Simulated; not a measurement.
# TlNp3, LDA with spin-orbit coupling: a self-consistent calculation at fixed positions

Program: an electronic-structure code (development build), plane waves with its own PAW datasets. The cell matches entry 1522519 of the Crystallography Open Database, at 1.047 times its volume per atom.

## Input

Lengths are in Å, energies in eV and positions fractional. Keys for the starting density, mixing and convergence are left out.

```yaml
crystal:
  lattice:
    - [4.784422, 0.0, 0.0]
    - [0.0, 4.784422, 0.0]
    - [0.0, 0.0, 4.784422]
  atoms:
    - { symbol: Tl, position: [0.0, 0.0, 0.0] }
    - { symbol: Np, position: [0.0, 0.5, 0.5] }
    - { symbol: Np, position: [0.5, 0.0, 0.5] }
    - { symbol: Np, position: [0.5, 0.5, 0.0] }
kpoints:
  mp_grid: { grid: [4, 4, 4], shift: [0.5, 0.5, 0.5] }
magnetization:
  noncollinear: true
  spin_orbit: true
scf:
  occupations: { method: fermi_dirac }
hamiltonian:
  pseudopotentials: { kind: paw_fr }
  xc: lda
basis:
  ecutwfc: 420
```

## Result

- Free energy: -53975.9507 eV per cell, -13493.9877 eV per atom (its zero depends on the PAW datasets)
- Energy extrapolated to zero smearing: -53975.5350 eV per cell
- Valence electrons: 58
- k-points at the start of the run: 4
- Spin: spinor wavefunctions, with every site's spin moment under 0.01 μB

Electrons near each atom are the smooth valence density's integral over a sphere (radii in Å: Tl 1.40, Np 1.40). The spheres may overlap, only waves up to 11 Å⁻¹ are summed, and the values aren't ionic charges.

| Atom | Electrons |
|---|---|
| Tl 1 | 11.48 |
| Np 2 | 12.07 |
| Np 3 | 12.07 |
| Np 4 | 12.07 |

Long-wave Fourier components of the smooth valence density, as the integral over the cell of the density times exp(-iG·r), in electrons:

| h k l | d, Å | Re | Im |
|---|---|---|---|
| 0 0 1 | 4.784 | -0.53 | 0.00 |
| 0 1 0 | 4.784 | -0.53 | 0.00 |
| 1 0 0 | 4.784 | -0.53 | 0.00 |
| 0 1 1 | 3.383 | 0.32 | 0.00 |
| 0 1 -1 | 3.383 | 0.32 | 0.00 |
| 1 0 1 | 3.383 | 0.32 | 0.00 |
| 1 0 -1 | 3.383 | 0.32 | 0.00 |
| 1 1 0 | 3.383 | 0.32 | 0.00 |
| 1 -1 0 | 3.383 | 0.32 | 0.00 |
| 1 1 1 | 2.762 | 23.3 | 0.00 |
| 1 1 -1 | 2.762 | 23.3 | 0.00 |
| 1 -1 1 | 2.762 | 23.3 | 0.00 |
| 1 -1 -1 | 2.762 | 23.3 | 0.00 |
| 0 0 2 | 2.392 | 18.2 | 0.00 |

A later search on this cell and these settings reached a lower state, so the state above isn't the ground state. An open f shell has many self-consistent states, and a run often ends in a higher one.
